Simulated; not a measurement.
# Rh3RuB, ωPBEh: a self-consistent calculation at fixed positions

Program: an electronic-structure code (development build), plane waves with its own PAW datasets. The cell is a known structure type with other elements put in, at an estimated volume. It was generated, and needn't be a real material.

## Input

Lengths are in Å, energies in eV and positions fractional. Keys for the starting density, mixing and convergence are left out.

```yaml
crystal:
  lattice:
    - [3.80749049, 0.0, 0.0]
    - [0.0, 3.80749049, 0.0]
    - [0.0, 0.0, 3.80749049]
  atoms:
    - { symbol: Rh, position: [0.0, 0.5, 0.5], spin: 1.0 }
    - { symbol: Rh, position: [0.5, 0.0, 0.5], spin: 1.0 }
    - { symbol: Rh, position: [0.5, 0.5, 0.0], spin: 1.0 }
    - { symbol: Ru, position: [0.0, 0.0, 0.0], spin: 2.0 }
    - { symbol: B, position: [0.5, 0.5, 0.5], spin: 0.0 }
kpoints:
  mp_grid: { grid: [5, 5, 5], shift: [0, 0, 0] }
magnetization:
  spin_polarized: true
scf:
  occupations: { method: fermi_dirac }
hamiltonian:
  pseudopotentials: { kind: paw }
  xc: wpbeh
basis:
  ecutwfc: 420
```

## Result

- Free energy: -25239.6556 eV per cell, -5047.9311 eV per atom (its zero depends on the PAW datasets)
- Energy extrapolated to zero smearing: -25239.6320 eV per cell
- Valence electrons: 70
- k-points at the start of the run: 10
- Spin: collinear
- Total spin moment of the cell: about 5.2 μB

Electrons near each atom are the smooth valence density's integral over a sphere (radii in Å: Rh 1.40, Ru 1.40, B 1.15). The spheres may overlap, only waves up to 11 Å⁻¹ are summed, and the values aren't ionic charges. The spin moments are the program's own, from other spheres that don't overlap.

| Atom | Electrons | Spin moment, μB |
|---|---|---|
| Rh 1 | 17.19 | 0.71 |
| Rh 2 | 17.19 | 0.71 |
| Rh 3 | 17.19 | 0.71 |
| Ru 4 | 15.16 | 2.71 |
| B 5 | 4.76 | -0.03 |

Long-wave Fourier components of the smooth valence density, as its integral over the cell times exp(-iG·r), in electrons:

| h k l | d, Å | Re | Im |
|---|---|---|---|
| 0 0 1 | 3.808 | -3.00 | 0.00 |
| 0 1 0 | 3.808 | -3.00 | 0.00 |
| 1 0 0 | 3.808 | -3.00 | 0.00 |
| 0 1 1 | 2.692 | 0.06 | 0.00 |
| 0 1 -1 | 2.692 | 0.06 | 0.00 |
| 1 0 1 | 2.692 | 0.06 | 0.00 |
| 1 0 -1 | 2.692 | 0.06 | 0.00 |
| 1 1 0 | 2.692 | 0.06 | 0.00 |
| 1 -1 0 | 2.692 | 0.06 | 0.00 |
| 1 1 1 | 2.198 | 28.8 | 0.00 |
| 1 1 -1 | 2.198 | 28.8 | 0.00 |
| 1 -1 1 | 2.198 | 28.8 | 0.00 |
| 1 -1 -1 | 2.198 | 28.8 | 0.00 |
| 0 0 2 | 1.904 | 24.2 | 0.00 |

This state isn't known to be the ground state.
